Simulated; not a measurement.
# Dy2Cu2O4H4, PBE: a self-consistent calculation at fixed positions

Program: an electronic-structure code (development build), plane waves with its own PAW datasets. The cell is disordered. It was generated, and needn't be a real material.

## Input

Lengths are in Å, energies in eV and positions fractional. Keys for the starting density, mixing and convergence are left out.

```yaml
crystal:
  lattice:
    - [4.881646, 0.944851, 0.151153]
    - [0.262668, 4.774623, 0.273095]
    - [-0.47734, -0.172832, 5.603118]
  atoms:
    - { symbol: Dy, position: [0.782434, 0.279964, 0.667222] }
    - { symbol: Dy, position: [0.328655, 0.085704, 0.293014] }
    - { symbol: Cu, position: [0.216154, 0.621049, 0.549529] }
    - { symbol: Cu, position: [0.806257, 0.65286, 0.081491] }
    - { symbol: O, position: [0.849832, 0.882507, 0.385452] }
    - { symbol: O, position: [0.056092, 0.912859, 0.969084] }
    - { symbol: H, position: [0.229146, 0.299804, 0.7239] }
    - { symbol: H, position: [0.183367, 0.194198, 0.906978] }
    - { symbol: O, position: [0.314869, 0.623175, 0.066988] }
    - { symbol: O, position: [0.596729, 0.336342, 0.064909] }
    - { symbol: H, position: [0.894462, 0.754018, 0.75457] }
    - { symbol: H, position: [0.349997, 0.04806, 0.742469] }
kpoints:
  mp_grid: { grid: [4, 4, 3], shift: [0.0, 0.0, 0.0] }
magnetization:
  spin_polarized: false
scf:
  occupations: { method: fermi_dirac }
  lower_state_search: "off"
hamiltonian:
  pseudopotentials: { kind: paw }
  xc: pbe
basis:
  ecutwfc: 420
```

## Result

- Free energy: -36779.6644 eV per cell, -3064.9720 eV per atom (its zero depends on the PAW datasets)
- Energy extrapolated to zero smearing: -36778.8945 eV per cell
- Valence electrons: 106
- k-points at the start of the run: 26
- Spin: not polarised

Electrons near each atom are the smooth valence density's integral over a sphere (radii in Å: Dy 1.40, Cu 1.40, O 0.95, H 0.66). The spheres may overlap, only waves up to 11 Å⁻¹ are summed, and the values aren't ionic charges.

| Atom | Electrons |
|---|---|
| Dy 1 | 17.88 |
| Dy 2 | 17.86 |
| Cu 3 | 18.54 |
| Cu 4 | 18.55 |
| O 5 | 5.55 |
| O 6 | 5.53 |
| H 7 | 0.65 |
| H 8 | 0.60 |
| O 9 | 5.45 |
| O 10 | 5.54 |
| H 11 | 0.54 |
| H 12 | 0.58 |

Long-wave Fourier components of the smooth valence density, as its integral over the cell times exp(-iG·r), in electrons:

| h k l | d, Å | Re | Im |
|---|---|---|---|
| 0 0 1 | 5.612 | -2.52 | -8.74 |
| 1 0 0 | 4.812 | 7.25 | -0.12 |
| 0 1 0 | 4.641 | -8.27 | 5.95 |
| 1 1 0 | 3.848 | 4.99 | 6.20 |
| 1 0 -1 | 3.779 | 8.27 | 8.21 |
| 0 1 1 | 3.643 | 7.15 | -3.32 |
| 1 0 1 | 3.539 | -9.46 | 26.2 |
| 0 1 -1 | 3.513 | -12.7 | 20.0 |
| 1 1 -1 | 3.207 | -7.32 | -37.8 |
| 1 1 1 | 3.142 | -14.2 | 15.8 |
| 1 -1 0 | 2.992 | -9.21 | -19.6 |
| 0 0 2 | 2.806 | 10.8 | -24.5 |
| 1 -1 -1 | 2.715 | 39.3 | 0.16 |
| 1 -1 1 | 2.572 | 4.00 | -35.7 |

This state isn't known to be the ground state.
